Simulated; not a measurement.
# Se4ClGe2, a composed functional: a self-consistent calculation at fixed positions

Program: an electronic-structure code (development build), plane waves with its own PAW datasets. The cell is a known structure type with other elements put in, then strained and with its atoms displaced. It was generated, and needn't be a real material.

## Input

Lengths are in Å, energies in eV and positions fractional. Keys for the starting density, mixing and convergence are left out.

```yaml
crystal:
  lattice:
    - [-0.068514, 5.875116, -0.06215]
    - [5.697529, -0.068514, -0.078348]
    - [2.894704, 2.966918, -5.823819]
  atoms:
    - { symbol: Se, position: [0.372077, 0.420924, 0.723326] }
    - { symbol: Se, position: [0.605767, 0.098825, 0.260886] }
    - { symbol: Se, position: [0.898332, 0.864455, 0.725996] }
    - { symbol: Se, position: [0.125241, 0.629824, 0.273689] }
    - { symbol: Cl, position: [0.002545, 0.011909, 0.000429] }
    - { symbol: Ge, position: [0.744832, 0.242701, 0.506188] }
    - { symbol: Ge, position: [0.499591, 0.511101, 0.999428] }
kpoints:
  mp_grid: { grid: [4, 4, 3], shift: [0.5, 0.5, 0.5] }
magnetization:
  spin_polarized: false
scf:
  occupations: { method: fermi_dirac }
  lower_state_search: "off"
hamiltonian:
  pseudopotentials: { kind: paw }
  xc: { exchange: r2scan, correlation: pbesol }
basis:
  ecutwfc: 500
```

## Result

- Free energy: -31636.6072 eV per cell, -4519.5153 eV per atom (its zero depends on the PAW datasets)
- Energy extrapolated to zero smearing: -31636.5186 eV per cell
- Valence electrons: 99
- k-points at the start of the run: 24
- Spin: not polarised

Electrons near each atom are the smooth valence density's integral over a sphere (radii in Å: Se 1.40, Cl 1.28, Ge 1.40). The spheres may overlap, only waves up to 11 Å⁻¹ are summed, and the values aren't ionic charges.

| Atom | Electrons |
|---|---|
| Se 1 | 14.88 |
| Se 2 | 14.87 |
| Se 3 | 14.96 |
| Se 4 | 14.93 |
| Cl 5 | 6.24 |
| Ge 6 | 12.71 |
| Ge 7 | 12.70 |

Long-wave Fourier components of the smooth valence density, as its integral over the cell times exp(-iG·r), in electrons:

| h k l | d, Å | Re | Im |
|---|---|---|---|
| 0 0 1 | 5.751 | -1.84 | 0.33 |
| 1 0 1 | 5.278 | -6.80 | -8.09 |
| 1 0 0 | 5.184 | -6.34 | 8.80 |
| 0 1 1 | 5.161 | -7.03 | 6.02 |
| 0 1 0 | 5.047 | -7.09 | -5.56 |
| 1 -1 0 | 4.138 | 3.94 | 2.59 |
| 1 1 1 | 4.040 | 4.32 | -0.74 |
| 1 -1 -1 | 3.367 | 24.2 | -44.3 |
| 1 1 2 | 3.362 | 25.5 | -46.4 |
| 1 -1 1 | 3.352 | 22.3 | 45.4 |
| 1 1 0 | 3.252 | 24.9 | 44.5 |
| 1 0 2 | 3.243 | -4.93 | 12.6 |
| 0 1 2 | 3.223 | -6.55 | -13.8 |
| 1 0 -1 | 3.178 | -6.23 | -10.9 |

This state isn't known to be the ground state.
